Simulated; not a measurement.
# WMn2S4, LDA +U: a self-consistent calculation at fixed positions

Program: an electronic-structure code (development build), plane waves with its own PAW datasets. The cell is a known structure type with other elements put in, at an estimated volume. It was generated, and needn't be a real material.

## Input

Lengths are in Å, energies in eV and positions fractional. Keys for the starting density, mixing and convergence are left out.

```yaml
crystal:
  lattice:
    - [0.0, 5.479427, 0.0]
    - [5.479427, 0.0, 0.0]
    - [2.739714, 2.739714, -5.066851]
  symmetry: { detect: false, time_reversal: true }
  atoms:
    - { symbol: W, position: [0.0, 0.0, 0.0], spin: 1.0 }
    - { symbol: Mn, position: [0.0, 0.5, 0.0], spin: 4.5 }
    - { symbol: Mn, position: [0.5, 0.0, 0.0], spin: 4.5 }
    - { symbol: S, position: [0.357, 0.357, 0.7622] }
    - { symbol: S, position: [0.643, 0.1192, 0.2378] }
    - { symbol: S, position: [0.8808, 0.8808, 0.7622] }
    - { symbol: S, position: [0.1192, 0.643, 0.2378] }
kpoints:
  mp_grid: { grid: [4, 4, 4], shift: [0.0, 0.0, 0.0] }
magnetization:
  spin_polarized: true
scf:
  occupations: { method: methfessel_paxton, width: 0.035 }
  lower_state_search: standard
hamiltonian:
  pseudopotentials: { kind: paw }
  xc: lda
  hubbard:
    projectors: atomic
    sites:
      - { species: Mn, l: d, u_eff: 3.04 }
      - { species: W, l: d, u_eff: 2.46 }
    double_counting: amf
total_charge: 2
basis:
  ecutwfc: 420
```

## Result

- Free energy: -21307.4934 eV per cell, -3043.9276 eV per atom (its zero depends on the PAW datasets)
- Energy extrapolated to zero smearing: -21307.4934 eV per cell
- Valence electrons: 66
- k-points at the start of the run: 36
- Spin: collinear
- Total spin moment of the cell: about 0.0 μB

Electrons near each atom are the smooth valence density's integral over a sphere (radii in Å: W 1.40, Mn 1.40, S 1.32). The spheres may overlap, only waves up to 11 Å⁻¹ are summed, and the values aren't ionic charges. The spin moments are the program's own, from other spheres that don't overlap.

| Atom | Electrons | Spin moment, μB |
|---|---|---|
| W 1 | 13.00 | 0.00 |
| Mn 2 | 14.58 | 0.71 |
| Mn 3 | 14.58 | -0.71 |
| S 4 | 5.41 | -0.02 |
| S 5 | 5.41 | 0.02 |
| S 6 | 5.41 | -0.02 |
| S 7 | 5.41 | 0.02 |

Long-wave Fourier components of the smooth valence density, as its integral over the cell times exp(-iG·r), in electrons:

| h k l | d, Å | Re | Im |
|---|---|---|---|
| 0 0 1 | 5.067 | 37.9 | 0.00 |
| 0 1 1 | 4.820 | 11.5 | 0.00 |
| 1 0 1 | 4.820 | 11.5 | 0.00 |
| 0 1 0 | 4.820 | 11.5 | 0.00 |
| 1 0 0 | 4.820 | 11.5 | 0.00 |
| 1 -1 0 | 3.874 | -14.0 | 0.00 |
| 1 1 1 | 3.874 | -14.0 | 0.00 |
| 1 1 2 | 3.078 | -13.4 | -10.6 |
| 1 -1 1 | 3.078 | -13.4 | 10.6 |
| 1 -1 -1 | 3.078 | -13.4 | -10.6 |
| 1 1 0 | 3.078 | -13.4 | 10.6 |
| 0 1 2 | 2.875 | 6.55 | 0.00 |
| 1 0 2 | 2.875 | 6.55 | 0.00 |
| 0 1 -1 | 2.875 | 6.55 | 0.00 |

This state isn't known to be the ground state.
